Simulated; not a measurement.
# ZnBa2, PBE: a self-consistent calculation at fixed positions

Program: an electronic-structure code (development build), plane waves with its own PAW datasets. The cell is a known structure type with other elements put in, at an estimated volume. It was generated, and needn't be a real material.

## Input

Lengths are in Å, energies in eV and positions fractional. Keys for the starting density, mixing and convergence are left out.

```yaml
crystal:
  lattice:
    - [0.0, 4.073479, 0.0]
    - [4.073479, 0.0, 0.0]
    - [2.03674, 2.03674, -7.246826]
  atoms:
    - { symbol: Zn, position: [0.0, 0.0, 0.0] }
    - { symbol: Ba, position: [0.37, 0.37, 0.26] }
    - { symbol: Ba, position: [0.63, 0.63, 0.74] }
kpoints:
  mp_grid: { grid: [5, 5, 3], shift: [0.0, 0.0, 0.0] }
magnetization:
  spin_polarized: false
scf:
  occupations: { method: fermi_dirac, width: 0.0236 }
  lower_state_search: "off"
hamiltonian:
  pseudopotentials: { kind: paw }
  xc: pbe
basis:
  ecutwfc: 420
```

## Result

- Free energy: -15218.4895 eV per cell, -5072.8298 eV per atom (its zero depends on the PAW datasets)
- Energy extrapolated to zero smearing: -15218.4854 eV per cell
- Valence electrons: 32
- k-points at the start of the run: 24
- Spin: not polarised

Electrons near each atom are the smooth valence density's integral over a sphere (radii in Å: Zn 1.40, Ba 1.40). The spheres may overlap, only waves up to 11 Å⁻¹ are summed, and the values aren't ionic charges.

| Atom | Electrons |
|---|---|
| Zn 1 | 11.06 |
| Ba 2 | 7.38 |
| Ba 3 | 7.38 |

Long-wave Fourier components of the smooth valence density, as its integral over the cell times exp(-iG·r), in electrons:

| h k l | d, Å | Re | Im |
|---|---|---|---|
| 0 0 1 | 7.247 | 10.2 | 0.00 |
| 0 1 0 | 3.921 | 2.74 | 0.00 |
| 0 1 1 | 3.921 | 2.75 | 0.00 |
| 1 0 0 | 3.921 | 2.74 | 0.00 |
| 1 0 1 | 3.921 | 2.75 | 0.00 |
| 0 0 2 | 3.623 | 0.26 | 0.00 |
| 0 1 2 | 3.114 | 14.1 | 0.00 |
| 0 1 -1 | 3.114 | 14.1 | 0.00 |
| 1 0 2 | 3.114 | 14.1 | 0.00 |
| 1 0 -1 | 3.114 | 14.1 | 0.00 |
| 1 1 1 | 2.880 | 14.6 | 0.00 |
| 1 -1 0 | 2.880 | 14.6 | 0.00 |
| 1 1 0 | 2.677 | 7.37 | 0.00 |
| 1 1 2 | 2.677 | 7.39 | 0.00 |

This state isn't known to be the ground state.
